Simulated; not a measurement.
# Y6Ge6Al6, PBE: a self-consistent calculation at fixed positions

Program: an electronic-structure code (development build), plane waves with its own PAW datasets. The cell is a slab in vacuum. It was generated, and needn't be a real material.

## Input

Lengths are in Å, energies in eV and positions fractional. Keys for the starting density, mixing and convergence are left out.

```yaml
crystal:
  lattice:
    - [6.915246, 0.0, 0.0]
    - [1.175697, -5.466458, 0.0]
    - [0.0, 0.0, 19.254019]
  atoms:
    - { symbol: "Y", position: [0.002436, 0.561841, 0.146526] }
    - { symbol: "Y", position: [0.32566, 0.689406, 0.294432] }
    - { symbol: "Y", position: [0.610508, 0.889587, 0.465159] }
    - { symbol: "Y", position: [0.508054, 0.6919, 0.097002] }
    - { symbol: "Y", position: [0.803918, 0.867217, 0.27587] }
    - { symbol: "Y", position: [0.094377, 0.115164, 0.419801] }
    - { symbol: Ge, position: [0.791016, 0.799081, 0.032301] }
    - { symbol: Ge, position: [0.101515, 0.017555, 0.187001] }
    - { symbol: Ge, position: [0.380226, 0.180181, 0.352845] }
    - { symbol: Ge, position: [0.387442, 0.306744, 0.078762] }
    - { symbol: Ge, position: [0.635683, 0.498813, 0.223905] }
    - { symbol: Ge, position: [0.941333, 0.60636, 0.381916] }
    - { symbol: Al, position: [0.092546, 0.034778, 0.066512] }
    - { symbol: Al, position: [0.384882, 0.282963, 0.184841] }
    - { symbol: Al, position: [0.694192, 0.346776, 0.371149] }
    - { symbol: Al, position: [0.725268, 0.181394, 0.121334] }
    - { symbol: Al, position: [0.98873, 0.285186, 0.287717] }
    - { symbol: Al, position: [0.329535, 0.477547, 0.452482] }
kpoints:
  mp_grid: { grid: [3, 4, 1], shift: [0.5, 0.0, 0.0] }
magnetization:
  spin_polarized: false
scf:
  occupations: { method: fermi_dirac, width: 0.0526 }
  lower_state_search: "off"
hamiltonian:
  pseudopotentials: { kind: paw }
  xc: pbe
basis:
  ecutwfc: 420
```

## Result

- Free energy: -52085.2919 eV per cell, -2893.6273 eV per atom (its zero depends on the PAW datasets)
- Energy extrapolated to zero smearing: -52085.2488 eV per cell
- Valence electrons: 168
- k-points at the start of the run: 7
- Spin: not polarised

Electrons near each atom are the smooth valence density's integral over a sphere (radii in Å: Y 1.40, Ge 1.40, Al 1.40). The spheres may overlap, only waves up to 11 Å⁻¹ are summed, and the values aren't ionic charges.

| Atom | Electrons |
|---|---|
| Y 1 | 9.05 |
| Y 2 | 9.01 |
| Y 3 | 8.77 |
| Y 4 | 9.18 |
| Y 5 | 9.08 |
| Y 6 | 9.13 |
| Ge 7 | 12.92 |
| Ge 8 | 13.28 |
| Ge 9 | 13.26 |
| Ge 10 | 13.41 |
| Ge 11 | 13.35 |
| Ge 12 | 13.23 |
| Al 13 | 2.07 |
| Al 14 | 2.69 |
| Al 15 | 2.22 |
| Al 16 | 2.22 |
| Al 17 | 2.35 |
| Al 18 | 1.97 |

Long-wave Fourier components of the smooth valence density, as its integral over the cell times exp(-iG·r), in electrons:

| h k l | d, Å | Re | Im |
|---|---|---|---|
| 0 0 1 | 19.254 | 6.07 | -111 |
| 0 0 2 | 9.627 | -8.07 | -2.86 |
| 1 0 0 | 6.761 | -2.31 | 3.17 |
| 0 0 3 | 6.418 | 4.99 | -35.8 |
| 1 0 1 | 6.379 | -7.74 | 4.41 |
| 1 0 -1 | 6.379 | -2.98 | 6.94 |
| 1 0 2 | 5.533 | -3.24 | 12.2 |
| 1 0 -2 | 5.533 | -7.28 | -1.05 |
| 0 1 0 | 5.466 | -2.07 | 12.5 |
| 0 1 1 | 5.259 | -2.50 | 12.4 |
| 0 1 -1 | 5.259 | -12.8 | 0.16 |
| 0 0 4 | 4.814 | -12.9 | -4.11 |
| 1 1 0 | 4.769 | -22.9 | 3.47 |
| 0 1 2 | 4.754 | 11.7 | 9.50 |

This state isn't known to be the ground state.
